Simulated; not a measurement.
# Cl2OH4, Hartree-Fock: a self-consistent calculation at fixed positions

Program: an electronic-structure code (development build), plane waves with its own PAW datasets. The cell is a known structure type with other elements put in, then strained and with its atoms displaced. It was generated, and needn't be a real material.

## Input

Lengths are in Å, energies in eV and positions fractional. Keys for the starting density, mixing and convergence are left out.

```yaml
crystal:
  lattice:
    - [0.026467, 3.753148, -0.027985]
    - [3.899219, 0.026467, 0.080753]
    - [1.834905, 1.934144, -6.141528]
  atoms:
    - { symbol: Cl, position: [0.35686, 0.363937, 0.284957] }
    - { symbol: Cl, position: [0.645154, 0.682983, 0.699165] }
    - { symbol: O, position: [0.973117, 0.966287, 0.016441] }
    - { symbol: H, position: [0.207381, 0.142646, 0.69497] }
    - { symbol: H, position: [0.857901, 0.823438, 0.307327] }
    - { symbol: H, position: [0.471796, 0.002265, 0.985958] }
    - { symbol: H, position: [0.012962, 0.501804, 0.980441] }
kpoints:
  mp_grid: { grid: [3, 3, 2], shift: [0, 0, 0] }
magnetization:
  spin_polarized: false
scf:
  occupations: { method: fermi_dirac, width: 0.0255 }
hamiltonian:
  pseudopotentials: { kind: paw }
  xc: hf
basis:
  ecutwfc: 420
```

## Result

The hybrid ran on the mesh above. Its free energy and density were then corrected to a 5×5×3 mesh, by adding the change that a PBE run showed between the two meshes.

- Free energy: -2736.0287 eV per cell, -390.8612 eV per atom (its zero depends on the PAW datasets)
- Valence electrons: 24
- k-points at the start of the run: 10
- Spin: not polarised

Electrons near each atom are the smooth valence density's integral over a sphere (radii in Å: Cl 1.28, O 0.95, H 0.66). The spheres may overlap, only waves up to 11 Å⁻¹ are summed, and the values aren't ionic charges.

| Atom | Electrons |
|---|---|
| Cl 1 | 6.21 |
| Cl 2 | 6.19 |
| O 3 | 5.46 |
| H 4 | 0.17 |
| H 5 | 0.19 |
| H 6 | 0.20 |
| H 7 | 0.18 |

Long-wave Fourier components of the smooth valence density, as its integral over the cell times exp(-iG·r), in electrons:

| h k l | d, Å | Re | Im |
|---|---|---|---|
| 0 0 1 | 6.163 | 3.35 | -0.71 |
| 0 1 0 | 3.760 | 0.53 | 1.85 |
| 0 1 1 | 3.672 | -0.51 | 1.22 |
| 1 0 1 | 3.605 | 0.27 | -0.12 |
| 1 0 0 | 3.575 | -0.18 | 0.64 |
| 0 0 2 | 3.082 | -1.66 | -1.38 |
| 0 1 -1 | 2.888 | 9.97 | 0.07 |
| 1 0 2 | 2.792 | 9.70 | 0.41 |
| 0 1 2 | 2.770 | 9.36 | -0.32 |
| 1 0 -1 | 2.750 | 9.24 | 0.86 |
| 1 1 1 | 2.722 | 9.92 | 0.40 |
| 1 -1 0 | 2.684 | 9.79 | 0.42 |
| 1 1 0 | 2.507 | 1.37 | 1.69 |
| 1 -1 1 | 2.497 | 1.58 | -1.00 |

This state isn't known to be the ground state.
